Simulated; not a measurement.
# PdMn3N, a composed functional: a self-consistent calculation at fixed positions

Program: an electronic-structure code (development build), plane waves with its own PAW datasets. The cell is strained, with displaced atoms. It was generated, and needn't be a real material.

## Input

Lengths are in Å, energies in eV and positions fractional. Keys for the starting density, mixing and convergence are left out.

```yaml
crystal:
  lattice:
    - [4.013236, 0.250372, -0.079232]
    - [0.250372, 3.966166, -0.019309]
    - [-0.079232, -0.019309, 4.036794]
  atoms:
    - { symbol: Pd, position: [0.035487, 0.981681, 0.970587], spin: 1.0 }
    - { symbol: Mn, position: [0.99513, 0.48679, 0.488687], spin: 4.5 }
    - { symbol: Mn, position: [0.540741, 0.918115, 0.447772], spin: 4.5 }
    - { symbol: Mn, position: [0.52771, 0.490764, 0.937659], spin: 4.5 }
    - { symbol: "N", position: [0.441322, 0.471578, 0.481351] }
kpoints:
  mp_grid: { grid: [3, 3, 3], shift: [0, 0, 0] }
magnetization:
  spin_polarized: true
scf:
  occupations: { method: fermi_dirac, width: 0.0124 }
hamiltonian:
  pseudopotentials: { kind: paw }
  xc:
    exchange: pbe
    correlation: pbe
    exx: [{ coeff: 0.364, omega: 0.832 }, { coeff: 0.056 }]
basis:
  ecutwfc: 420
```

## Result

The hybrid ran on the mesh above. Its free energy and density were then corrected to a 5×5×5 mesh, by adding the change that a PBE run showed between the two meshes.

- Free energy: -19055.1403 eV per cell, -3811.0281 eV per atom (its zero depends on the PAW datasets)
- Valence electrons: 68
- k-points at the start of the run: 14
- Spin: collinear
- Total spin moment of the cell: about 3.7 μB

Electrons near each atom are the smooth valence density's integral over a sphere (radii in Å: Pd 1.40, Mn 1.40, N 1.02). The spheres may overlap, only waves up to 11 Å⁻¹ are summed, and the values aren't ionic charges. The spin moments are the program's own, from other spheres that don't overlap.

| Atom | Electrons | Spin moment, μB |
|---|---|---|
| Pd 1 | 17.45 | 0.08 |
| Mn 2 | 14.89 | 3.27 |
| Mn 3 | 14.73 | -3.39 |
| Mn 4 | 14.70 | 3.44 |
| N 5 | 5.22 | -0.06 |

Long-wave Fourier components of the smooth valence density, as its integral over the cell times exp(-iG·r), in electrons:

| h k l | d, Å | Re | Im |
|---|---|---|---|
| 0 0 1 | 4.034 | -2.36 | 2.00 |
| 1 0 0 | 3.987 | -1.42 | 0.91 |
| 0 1 0 | 3.943 | -3.46 | 5.10 |
| 1 1 0 | 2.997 | 4.51 | -4.48 |
| 1 0 -1 | 2.892 | 3.45 | -3.38 |
| 0 1 -1 | 2.828 | 5.11 | 0.95 |
| 0 1 1 | 2.811 | 7.97 | -6.03 |
| 1 0 1 | 2.783 | 4.20 | -1.34 |
| 1 -1 0 | 2.643 | 5.84 | 2.11 |
| 1 1 -1 | 2.445 | 32.4 | -8.59 |
| 1 1 1 | 2.368 | 31.4 | 7.88 |
| 1 -1 -1 | 2.233 | 23.7 | -17.8 |
| 1 -1 1 | 2.190 | 29.6 | -4.08 |
| 0 0 2 | 2.017 | 28.0 | 14.3 |

This state isn't known to be the ground state.
